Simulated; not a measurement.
# Co4As12, PBE: a self-consistent calculation at fixed positions

Program: an electronic-structure code (development build), plane waves with its own PAW datasets. The cell is a crystal's, with a point defect. It was generated, and needn't be a real material.

## Input

Lengths are in Å, energies in eV and positions fractional. Keys for the starting density, mixing and convergence are left out.

```yaml
crystal:
  lattice:
    - [-3.973793, 3.911417, 4.034343]
    - [3.761295, -4.146324, 4.056753]
    - [4.157531, 4.330062, -4.26925]
  atoms:
    - { symbol: Co, position: [0.491461, 0.472477, 0.488291] }
    - { symbol: Co, position: [0.011882, 0.979368, 0.503996] }
    - { symbol: As, position: [0.507523, 0.969065, 0.982485] }
    - { symbol: Co, position: [0.994514, 0.53466, 0.023095] }
    - { symbol: Co, position: [0.496976, 0.15541, 0.358046] }
    - { symbol: As, position: [0.772893, 0.137727, 0.66931] }
    - { symbol: As, position: [0.544492, 0.854392, 0.67878] }
    - { symbol: As, position: [0.225292, 0.909155, 0.399056] }
    - { symbol: As, position: [0.325655, 0.519144, 0.146483] }
    - { symbol: As, position: [0.676407, 0.770913, 0.148152] }
    - { symbol: As, position: [0.707505, 0.541031, 0.85853] }
    - { symbol: As, position: [0.388661, 0.218663, 0.904886] }
    - { symbol: As, position: [0.152685, 0.305162, 0.461041] }
    - { symbol: As, position: [0.166504, 0.666957, 0.816798] }
    - { symbol: As, position: [0.847003, 0.64892, 0.476134] }
    - { symbol: As, position: [0.86842, 0.328508, 0.199575] }
kpoints:
  mp_grid: { grid: [3, 3, 3], shift: [0.0, 0.0, 0.5] }
magnetization:
  spin_polarized: false
scf:
  occupations: { method: fermi_dirac }
  lower_state_search: "off"
hamiltonian:
  pseudopotentials: { kind: paw }
  xc: pbe
basis:
  ecutwfc: 420
```

## Result

- Free energy: -78769.9236 eV per cell, -4923.1202 eV per atom (its zero depends on the PAW datasets)
- Energy extrapolated to zero smearing: -78769.7691 eV per cell
- Valence electrons: 248
- k-points at the start of the run: 14
- Spin: not polarised

Electrons near each atom are the smooth valence density's integral over a sphere (radii in Å: Co 1.39, As 1.40). The spheres may overlap, only waves up to 11 Å⁻¹ are summed, and the values aren't ionic charges.

| Atom | Electrons |
|---|---|
| Co 1 | 17.51 |
| Co 2 | 17.80 |
| As 3 | 15.11 |
| Co 4 | 17.68 |
| Co 5 | 16.91 |
| As 6 | 14.37 |
| As 7 | 14.70 |
| As 8 | 14.64 |
| As 9 | 14.27 |
| As 10 | 14.46 |
| As 11 | 14.73 |
| As 12 | 14.23 |
| As 13 | 14.35 |
| As 14 | 14.36 |
| As 15 | 14.38 |
| As 16 | 14.42 |

Long-wave Fourier components of the smooth valence density, as its integral over the cell times exp(-iG·r), in electrons:

| h k l | d, Å | Re | Im |
|---|---|---|---|
| 0 1 -1 | 5.929 | -16.9 | 2.69 |
| 0 0 1 | 5.827 | -16.4 | -7.06 |
| 1 0 -1 | 5.798 | -3.11 | 10.4 |
| 1 0 0 | 5.608 | -16.6 | 5.05 |
| 1 -1 0 | 5.580 | -10.1 | -10.4 |
| 0 1 0 | 5.509 | -12.3 | 2.95 |
| 1 -1 1 | 4.113 | -44.0 | 2.01 |
| 1 1 -1 | 4.037 | -33.9 | -4.05 |
| 1 -1 -1 | 3.953 | -37.6 | 16.3 |
| 0 1 -2 | 3.474 | -19.2 | -4.36 |
| 1 1 -2 | 3.445 | -15.8 | 12.3 |
| 1 0 -2 | 3.398 | -17.9 | -5.64 |
| 1 -2 1 | 3.308 | -21.4 | 8.48 |
| 1 0 1 | 3.283 | -15.8 | 0.38 |

This state isn't known to be the ground state.
